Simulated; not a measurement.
# Ca4Au4Pb2, PBEsol with spin-orbit coupling: a self-consistent calculation at fixed positions

Program: an electronic-structure code (development build), plane waves with its own PAW datasets. The cell is strained, with displaced atoms. It was generated, and needn't be a real material.

## Input

Lengths are in Å, energies in eV and positions fractional. Keys for the starting density, mixing and convergence are left out.

```yaml
crystal:
  lattice:
    - [7.853013, -0.008177, -0.041409]
    - [-0.008177, 7.843724, -0.015762]
    - [-0.019707, -0.007501, 3.753373]
  atoms:
    - { symbol: Ca, position: [0.190482, 0.691496, 0.509179] }
    - { symbol: Ca, position: [0.319104, 0.172681, 0.474983] }
    - { symbol: Ca, position: [0.824758, 0.310249, 0.480952] }
    - { symbol: Ca, position: [0.688602, 0.808589, 0.515781] }
    - { symbol: Au, position: [0.650086, 0.137238, 0.998665] }
    - { symbol: Au, position: [0.885982, 0.613718, 0.933876] }
    - { symbol: Au, position: [0.367043, 0.874605, 0.99462] }
    - { symbol: Au, position: [0.132302, 0.377424, 0.973698] }
    - { symbol: Pb, position: [0.018573, 0.001639, 0.979591] }
    - { symbol: Pb, position: [0.490157, 0.512413, 0.01549] }
kpoints:
  mp_grid: { grid: [3, 3, 5], shift: [0.0, 0.0, 0.5] }
magnetization:
  noncollinear: true
  spin_orbit: true
scf:
  occupations: { method: cold, width: 0.0889 }
hamiltonian:
  pseudopotentials: { kind: paw_fr }
  xc: pbesol
basis:
  ecutwfc: 420
```

## Result

- Free energy: -82942.1394 eV per cell, -8294.2139 eV per atom (its zero depends on the PAW datasets)
- Energy extrapolated to zero smearing: -82942.1384 eV per cell
- Valence electrons: 144
- k-points at the start of the run: 23
- Spin: spinor wavefunctions, with every site's spin moment under 0.01 μB

Electrons near each atom are the smooth valence density's integral over a sphere (radii in Å: Ca 1.40, Au 1.40, Pb 1.40). The spheres may overlap, only waves up to 11 Å⁻¹ are summed, and the values aren't ionic charges.

| Atom | Electrons |
|---|---|
| Ca 1 | 8.62 |
| Ca 2 | 8.54 |
| Ca 3 | 8.63 |
| Ca 4 | 8.53 |
| Au 5 | 17.90 |
| Au 6 | 17.93 |
| Au 7 | 17.95 |
| Au 8 | 17.93 |
| Pb 9 | 12.13 |
| Pb 10 | 12.11 |

Long-wave Fourier components of the smooth valence density, as its integral over the cell times exp(-iG·r), in electrons:

| h k l | d, Å | Re | Im |
|---|---|---|---|
| 1 0 0 | 7.853 | 3.13 | -2.68 |
| 0 1 0 | 7.844 | -1.17 | -0.30 |
| 1 -1 0 | 5.555 | -17.2 | 0.85 |
| 1 1 0 | 5.544 | -10.1 | -2.26 |
| 2 0 0 | 3.926 | -4.87 | 0.86 |
| 0 2 0 | 3.922 | 0.10 | -2.33 |
| 0 0 1 | 3.753 | 45.9 | 7.98 |
| 2 -1 0 | 3.514 | 14.9 | -5.44 |
| 1 -2 0 | 3.512 | -19.8 | -3.06 |
| 2 1 0 | 3.508 | -24.4 | 1.26 |
| 1 2 0 | 3.506 | 24.6 | -3.02 |
| 1 0 -1 | 3.400 | 3.04 | -9.05 |
| 0 1 -1 | 3.391 | 3.45 | 1.67 |
| 0 1 1 | 3.380 | -5.68 | -4.94 |

This state isn't known to be the ground state.
